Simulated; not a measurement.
# C2PtRb2, PBE: a self-consistent calculation at fixed positions

Program: an electronic-structure code (development build), plane waves with its own PAW datasets. The cell is strained, with displaced atoms. It was generated, and needn't be a real material.

## Input

Lengths are in Å, energies in eV and positions fractional. Keys for the starting density, mixing and convergence are left out.

```yaml
crystal:
  lattice:
    - [5.416713, 0.006424, 0.104815]
    - [-2.702793, 4.754891, -0.025888]
    - [0.101998, 0.029799, 5.431005]
  atoms:
    - { symbol: C, position: [0.986599, 0.009065, 0.373379] }
    - { symbol: C, position: [0.95853, 0.005896, 0.643901] }
    - { symbol: Pt, position: [0.036423, 0.00849, 0.009184] }
    - { symbol: Rb, position: [0.3331, 0.648808, 0.276554] }
    - { symbol: Rb, position: [0.618634, 0.307804, 0.725382] }
kpoints:
  mp_grid: { grid: [4, 4, 4], shift: [0.0, 0.0, 0.0] }
magnetization:
  spin_polarized: false
scf:
  occupations: { method: fermi_dirac }
  lower_state_search: "off"
hamiltonian:
  pseudopotentials: { kind: paw }
  xc: pbe
basis:
  ecutwfc: 420
```

## Result

- Free energy: -19558.5037 eV per cell, -3911.7007 eV per atom (its zero depends on the PAW datasets)
- Energy extrapolated to zero smearing: -19558.4984 eV per cell
- Valence electrons: 44
- k-points at the start of the run: 36
- Spin: not polarised

Electrons near each atom are the smooth valence density's integral over a sphere (radii in Å: C 1.06, Pt 1.40, Rb 1.40). The spheres may overlap, only waves up to 11 Å⁻¹ are summed, and the values aren't ionic charges.

| Atom | Electrons |
|---|---|
| C 1 | 3.86 |
| C 2 | 3.83 |
| Pt 3 | 17.16 |
| Rb 4 | 7.47 |
| Rb 5 | 7.48 |

Long-wave Fourier components of the smooth valence density, as its integral over the cell times exp(-iG·r), in electrons:

| h k l | d, Å | Re | Im |
|---|---|---|---|
| 0 0 1 | 5.428 | 8.67 | -0.62 |
| 0 1 0 | 4.758 | 15.2 | -1.92 |
| 1 0 0 | 4.710 | 12.9 | -3.40 |
| 1 -1 0 | 4.701 | 15.9 | -1.22 |
| 1 0 1 | 3.627 | 1.26 | -5.06 |
| 1 -1 1 | 3.603 | 18.3 | -3.48 |
| 0 1 1 | 3.598 | 18.4 | 0.21 |
| 0 1 -1 | 3.558 | 1.00 | -1.11 |
| 1 -1 -1 | 3.506 | 0.70 | -2.51 |
| 1 0 -1 | 3.491 | 17.6 | -1.48 |
| 1 1 0 | 2.739 | 20.3 | -0.22 |
| 1 -2 0 | 2.734 | 20.8 | -1.01 |
| 0 0 2 | 2.714 | 2.43 | -1.07 |
| 2 -1 0 | 2.707 | 19.3 | -1.21 |

This state isn't known to be the ground state.
